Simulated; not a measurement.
# Cs2P6Re, a composed functional: a self-consistent calculation at fixed positions

Program: an electronic-structure code (development build), plane waves with its own PAW datasets. The cell is a known structure type with other elements put in, at an estimated volume. It was generated, and needn't be a real material.

## Input

Lengths are in Å, energies in eV and positions fractional. Keys for the starting density, mixing and convergence are left out.

```yaml
crystal:
  lattice:
    - [0.0, 4.814214, 4.814214]
    - [4.814214, 0.0, 4.814214]
    - [4.814214, 4.814214, 0.0]
  atoms:
    - { symbol: Cs, position: [0.25, 0.25, 0.25] }
    - { symbol: Cs, position: [0.75, 0.75, 0.75] }
    - { symbol: P, position: [0.7698, 0.2302, 0.2302] }
    - { symbol: P, position: [0.2302, 0.7698, 0.2302] }
    - { symbol: P, position: [0.2302, 0.7698, 0.7698] }
    - { symbol: P, position: [0.7698, 0.2302, 0.7698] }
    - { symbol: P, position: [0.2302, 0.2302, 0.7698] }
    - { symbol: P, position: [0.7698, 0.7698, 0.2302] }
    - { symbol: Re, position: [0.0, 0.0, 0.0] }
kpoints:
  mp_grid: { grid: [2, 2, 2], shift: [0, 0, 0] }
magnetization:
  spin_polarized: false
scf:
  occupations: { method: fermi_dirac }
hamiltonian:
  pseudopotentials: { kind: paw }
  xc: { preset: r2scan0, exx: 0.367 }
basis:
  ecutwfc: 500
```

## Result

The hybrid ran on the mesh above. Its free energy and density were then corrected to a 3×3×3 mesh, by adding the change that an r2SCAN run showed between the two meshes.

- Free energy: -26791.9197 eV per cell, -2976.8800 eV per atom (its zero depends on the PAW datasets)
- Valence electrons: 63
- k-points at the start of the run: 3
- Spin: not polarised

Electrons near each atom are the smooth valence density's integral over a sphere (radii in Å: Cs 1.40, P 1.39, Re 1.40). The spheres may overlap, only waves up to 11 Å⁻¹ are summed, and the values aren't ionic charges.

| Atom | Electrons |
|---|---|
| Cs 1 | 6.73 |
| Cs 2 | 6.73 |
| P 3 | 4.41 |
| P 4 | 4.41 |
| P 5 | 4.41 |
| P 6 | 4.41 |
| P 7 | 4.41 |
| P 8 | 4.41 |
| Re 9 | 14.66 |

Long-wave Fourier components of the smooth valence density, as its integral over the cell times exp(-iG·r), in electrons:

| h k l | d, Å | Re | Im |
|---|---|---|---|
| 0 1 0 | 5.559 | 15.0 | 0.00 |
| 1 0 0 | 5.559 | 15.0 | 0.00 |
| 1 1 1 | 5.559 | 15.0 | 0.00 |
| 0 0 1 | 5.559 | 15.0 | 0.00 |
| 0 1 1 | 4.814 | 7.27 | 0.00 |
| 1 0 1 | 4.814 | 7.27 | 0.00 |
| 1 1 0 | 4.814 | 7.27 | 0.00 |
| 1 -1 0 | 3.404 | 12.7 | 0.00 |
| 1 2 1 | 3.404 | 12.7 | 0.00 |
| 2 1 1 | 3.404 | 12.7 | 0.00 |
| 0 1 -1 | 3.404 | 12.7 | 0.00 |
| 1 0 -1 | 3.404 | 12.7 | 0.00 |
| 1 1 2 | 3.404 | 12.7 | 0.00 |
| 0 2 1 | 2.903 | 7.44 | 0.00 |

This state isn't known to be the ground state.
